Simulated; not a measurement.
# PbNiS6, r2SCAN with spin-orbit coupling: a self-consistent calculation at fixed positions

Program: an electronic-structure code (development build), plane waves with its own PAW datasets. The cell is a known structure type with other elements put in, at an estimated volume. It was generated, and needn't be a real material.

## Input

Lengths are in Å, energies in eV and positions fractional. Keys for the starting density, mixing and convergence are left out.

```yaml
crystal:
  lattice:
    - [3.043759, 5.271943, 0.0]
    - [-3.043759, 5.271943, 0.0]
    - [0.0, -3.514625, 5.452676]
  atoms:
    - { symbol: Pb, position: [0.5, 0.5, 0.5] }
    - { symbol: Ni, position: [0.0, 0.0, 0.0] }
    - { symbol: S, position: [0.239, 0.619, 0.76] }
    - { symbol: S, position: [0.902, 0.239, 0.76] }
    - { symbol: S, position: [0.619, 0.902, 0.76] }
    - { symbol: S, position: [0.761, 0.381, 0.24] }
    - { symbol: S, position: [0.098, 0.761, 0.24] }
    - { symbol: S, position: [0.381, 0.098, 0.24] }
kpoints:
  mp_grid: { grid: [4, 4, 4], shift: [0.0, 0.0, 0.5] }
magnetization:
  noncollinear: true
  spin_orbit: true
scf:
  occupations: { method: cold, width: 0.1226 }
hamiltonian:
  pseudopotentials: { kind: paw_fr }
  xc: r2scan
basis:
  ecutwfc: 500
```

## Result

- Free energy: -23158.8044 eV per cell, -2894.8506 eV per atom (its zero depends on the PAW datasets)
- Energy extrapolated to zero smearing: -23158.8029 eV per cell
- Valence electrons: 68
- k-points at the start of the run: 12
- Spin: spinor wavefunctions, with every site's spin moment under 0.01 μB

Electrons near each atom are the smooth valence density's integral over a sphere (radii in Å: Pb 1.40, Ni 1.38, S 1.32). The spheres may overlap, only waves up to 11 Å⁻¹ are summed, and the values aren't ionic charges.

| Atom | Electrons |
|---|---|
| Pb 1 | 12.32 |
| Ni 2 | 17.96 |
| S 3 | 5.12 |
| S 4 | 5.12 |
| S 5 | 5.12 |
| S 6 | 5.12 |
| S 7 | 5.12 |
| S 8 | 5.12 |

Long-wave Fourier components of the smooth valence density, as its integral over the cell times exp(-iG·r), in electrons:

| h k l | d, Å | Re | Im |
|---|---|---|---|
| 0 0 1 | 5.453 | 6.87 | 0.00 |
| 1 1 -1 | 5.018 | 6.60 | 0.00 |
| 0 1 0 | 5.018 | 6.60 | 0.00 |
| 1 0 0 | 5.018 | 6.60 | 0.00 |
| 0 1 -1 | 4.431 | 27.5 | 0.00 |
| 1 1 0 | 4.431 | 27.5 | 0.00 |
| 1 0 -1 | 4.431 | 27.5 | 0.00 |
| 1 1 -2 | 3.231 | 20.4 | 0.00 |
| 0 1 1 | 3.231 | 20.4 | 0.00 |
| 1 0 1 | 3.231 | 20.4 | 0.00 |
| 1 2 -1 | 3.044 | 13.6 | 0.00 |
| 1 -1 0 | 3.044 | 13.6 | 0.00 |
| 2 1 -1 | 3.044 | 13.6 | 0.00 |
| 0 1 -2 | 2.780 | 5.62 | 0.00 |

A later search on this cell and these settings reached a lower state, so the state above isn't the ground state.
